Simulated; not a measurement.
# AgBe4, a composed functional: a self-consistent calculation at fixed positions

Program: an electronic-structure code (development build), plane waves with its own PAW datasets. The cell is a crystal's, with a point defect. It was generated, and needn't be a real material.

## Input

Lengths are in Å, energies in eV and positions fractional. Keys for the starting density, mixing and convergence are left out.

```yaml
crystal:
  lattice:
    - [0.074816, 3.151299, 3.148971]
    - [3.288463, -0.016911, 3.240698]
    - [3.192228, 3.14679, 0.079324]
  atoms:
    - { symbol: Ag, position: [0.010093, 0.989778, 0.981927] }
    - { symbol: Be, position: [0.56272, 0.662881, 0.645524] }
    - { symbol: Be, position: [0.103076, 0.651471, 0.621095] }
    - { symbol: Be, position: [0.625712, 0.644122, 0.1554] }
    - { symbol: Be, position: [0.628866, 0.10931, 0.639715] }
kpoints:
  mp_grid: { grid: [3, 3, 3], shift: [0, 0, 0] }
magnetization:
  spin_polarized: false
scf:
  occupations: { method: methfessel_paxton, width: 0.0161 }
hamiltonian:
  pseudopotentials: { kind: paw }
  xc:
    exchange: pbe
    correlation: pbe
    exx: { coeff: 0.265, omega: 0.273 }
basis:
  ecutwfc: 420
```

## Result

The hybrid ran on the mesh above. Its free energy and density were then corrected to a 5×5×5 mesh, by adding the change that a PBE run showed between the two meshes.

- Free energy: -7963.2887 eV per cell, -1592.6577 eV per atom (its zero depends on the PAW datasets)
- Valence electrons: 27
- k-points at the start of the run: 14
- Spin: not polarised

Electrons near each atom are the smooth valence density's integral over a sphere (radii in Å: Ag 1.40, Be 1.31). The spheres may overlap, only waves up to 11 Å⁻¹ are summed, and the values aren't ionic charges.

| Atom | Electrons |
|---|---|
| Ag 1 | 18.25 |
| Be 2 | 2.01 |
| Be 3 | 2.02 |
| Be 4 | 1.98 |
| Be 5 | 1.94 |

Long-wave Fourier components of the smooth valence density, as its integral over the cell times exp(-iG·r), in electrons:

| h k l | d, Å | Re | Im |
|---|---|---|---|
| 0 1 0 | 3.740 | 13.6 | 2.61 |
| 1 1 1 | 3.714 | 12.8 | 0.68 |
| 1 0 0 | 3.599 | 12.8 | 0.07 |
| 0 0 1 | 3.593 | 12.8 | 2.78 |
| 0 1 1 | 3.199 | 12.8 | 2.37 |
| 1 0 1 | 3.157 | 13.1 | 0.70 |
| 1 1 0 | 3.152 | 13.0 | 0.02 |
| 1 2 1 | 2.308 | 9.88 | 1.61 |
| 1 -1 0 | 2.255 | 9.73 | -1.10 |
| 1 1 2 | 2.240 | 9.50 | 2.19 |
| 0 1 -1 | 2.235 | 9.76 | -0.60 |
| 2 1 1 | 2.227 | 9.66 | 0.38 |
| 1 0 -1 | 2.187 | 9.35 | -1.61 |
| 0 2 1 | 1.958 | 7.72 | 1.96 |

This state isn't known to be the ground state.
